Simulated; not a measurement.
# Cu2Sc2O4, r2SCAN +U: a self-consistent calculation at fixed positions

Program: an electronic-structure code (development build), plane waves with its own PAW datasets. The cell matches entry 4000161 of the Crystallography Open Database, at 1.036 times its volume per atom.

## Input

Lengths are in Å, energies in eV and positions fractional. Keys for the starting density, mixing and convergence are left out.

```yaml
crystal:
  lattice:
    - [3.25549139, 0.0, 0.0]
    - [-1.62774569, 2.81933467, 0.0]
    - [0.0, 0.0, 11.54038456]
  atoms:
    - { symbol: Cu, position: [0.3333, 0.6667, 0.25] }
    - { symbol: Cu, position: [0.6666, 0.3333, 0.75] }
    - { symbol: Sc, position: [0.0, 0.0, 0.0] }
    - { symbol: Sc, position: [0.0, 0.0, 0.5] }
    - { symbol: O, position: [0.3333, 0.6667, 0.0895] }
    - { symbol: O, position: [0.6666, 0.3333, 0.5895] }
    - { symbol: O, position: [0.3333, 0.6667, 0.4105] }
    - { symbol: O, position: [0.6667, 0.3334, 0.9105] }
kpoints:
  mp_grid: { grid: [6, 6, 2], shift: [0.0, 0.0, 0.5] }
magnetization:
  spin_polarized: true
scf:
  occupations: { method: gaussian, width: 0.0188 }
hamiltonian:
  pseudopotentials: { kind: paw }
  xc: r2scan
  hubbard:
    projectors: all-electron-ortho-atomic
    sites:
      - { species: Cu, l: d, u_eff: 1.27 }
      - { species: O, l: p, u_eff: 3.77 }
basis:
  ecutwfc: 500
```

## Result

- Free energy: -19822.4794 eV per cell, -2477.8099 eV per atom (its zero depends on the PAW datasets)
- Energy extrapolated to zero smearing: -19822.4794 eV per cell
- Valence electrons: 84
- k-points at the start of the run: 36
- Spin: collinear, with every site's spin moment under 0.01 μB

Electrons near each atom are the smooth valence density's integral over a sphere (radii in Å: Cu 1.40, Sc 1.40, O 0.95). The spheres may overlap, only waves up to 11 Å⁻¹ are summed, and the values aren't ionic charges.

| Atom | Electrons |
|---|---|
| Cu 1 | 18.91 |
| Cu 2 | 18.91 |
| Sc 3 | 9.75 |
| Sc 4 | 9.75 |
| O 5 | 5.83 |
| O 6 | 5.83 |
| O 7 | 5.83 |
| O 8 | 5.83 |

Long-wave Fourier components of the smooth valence density, as its integral over the cell times exp(-iG·r), in electrons:

| h k l | d, Å | Re | Im |
|---|---|---|---|
| 0 0 2 | 5.770 | -7.14 | 0.00 |
| 0 0 4 | 2.885 | 29.6 | 0.00 |
| 1 0 0 | 2.819 | -11.2 | -0.01 |
| 1 -1 0 | 2.819 | -11.2 | -0.01 |
| 0 1 0 | 2.819 | -11.2 | 0.00 |
| 1 0 1 | 2.739 | -32.0 | -0.01 |
| 1 0 -1 | 2.739 | 32.0 | 0.01 |
| 1 -1 1 | 2.739 | 32.0 | 0.01 |
| 1 -1 -1 | 2.739 | -32.0 | -0.01 |
| 0 1 1 | 2.739 | 32.0 | 0.00 |
| 0 1 -1 | 2.739 | -32.0 | 0.00 |
| 1 0 2 | 2.533 | 20.6 | 0.01 |
| 1 0 -2 | 2.533 | 20.6 | 0.00 |
| 1 -1 2 | 2.533 | 20.6 | 0.00 |

This state isn't known to be the ground state.
